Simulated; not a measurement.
# RbMnBr3, PBE: a self-consistent calculation at fixed positions

Program: an electronic-structure code (development build), plane waves with its own PAW datasets. The cell is a known structure type with other elements put in, then strained and with its atoms displaced. It was generated, and needn't be a real material.

## Input

Lengths are in Å, energies in eV and positions fractional. Keys for the starting density, mixing and convergence are left out.

```yaml
crystal:
  lattice:
    - [5.096959, 0.018518, -0.062865]
    - [0.018518, 5.08714, -0.049936]
    - [-0.062865, -0.049936, 5.200047]
  atoms:
    - { symbol: Rb, position: [0.978009, 0.001091, 0.001413] }
    - { symbol: Mn, position: [0.5412, 0.500916, 0.530938] }
    - { symbol: Br, position: [0.003662, 0.527433, 0.43609] }
    - { symbol: Br, position: [0.480221, 0.964955, 0.47269] }
    - { symbol: Br, position: [0.439183, 0.476443, 0.006329] }
kpoints:
  mp_grid: { grid: [4, 4, 4], shift: [0.0, 0.0, 0.5] }
magnetization:
  spin_polarized: false
scf:
  occupations: { method: fermi_dirac }
  lower_state_search: "off"
hamiltonian:
  pseudopotentials: { kind: paw }
  xc: pbe
basis:
  ecutwfc: 420
```

## Result

- Free energy: -15518.6295 eV per cell, -3103.7259 eV per atom (its zero depends on the PAW datasets)
- Energy extrapolated to zero smearing: -15518.4899 eV per cell
- Valence electrons: 45
- k-points at the start of the run: 32
- Spin: not polarised

Electrons near each atom are the smooth valence density's integral over a sphere (radii in Å: Rb 1.40, Mn 1.40, Br 1.40). The spheres may overlap, only waves up to 11 Å⁻¹ are summed, and the values aren't ionic charges.

| Atom | Electrons |
|---|---|
| Rb 1 | 7.46 |
| Mn 2 | 14.26 |
| Br 3 | 6.14 |
| Br 4 | 6.14 |
| Br 5 | 6.11 |

Long-wave Fourier components of the smooth valence density, as its integral over the cell times exp(-iG·r), in electrons:

| h k l | d, Å | Re | Im |
|---|---|---|---|
| 0 0 1 | 5.198 | -10.8 | -0.70 |
| 1 0 0 | 5.096 | -10.7 | 1.53 |
| 0 1 0 | 5.086 | -11.5 | 1.30 |
| 1 0 -1 | 3.684 | 13.3 | -0.16 |
| 0 1 -1 | 3.671 | 12.0 | -0.85 |
| 1 1 0 | 3.612 | 12.0 | -1.00 |
| 0 1 1 | 3.601 | 12.6 | -3.41 |
| 1 0 1 | 3.595 | 11.8 | -5.99 |
| 1 -1 0 | 3.587 | 12.2 | -1.46 |
| 1 1 -1 | 3.010 | 1.43 | 1.79 |
| 1 -1 -1 | 2.958 | 1.82 | 0.53 |
| 1 -1 1 | 2.948 | 2.58 | 7.20 |
| 1 1 1 | 2.924 | 2.26 | 8.28 |
| 0 0 2 | 2.599 | 17.6 | -1.63 |

This state isn't known to be the ground state.
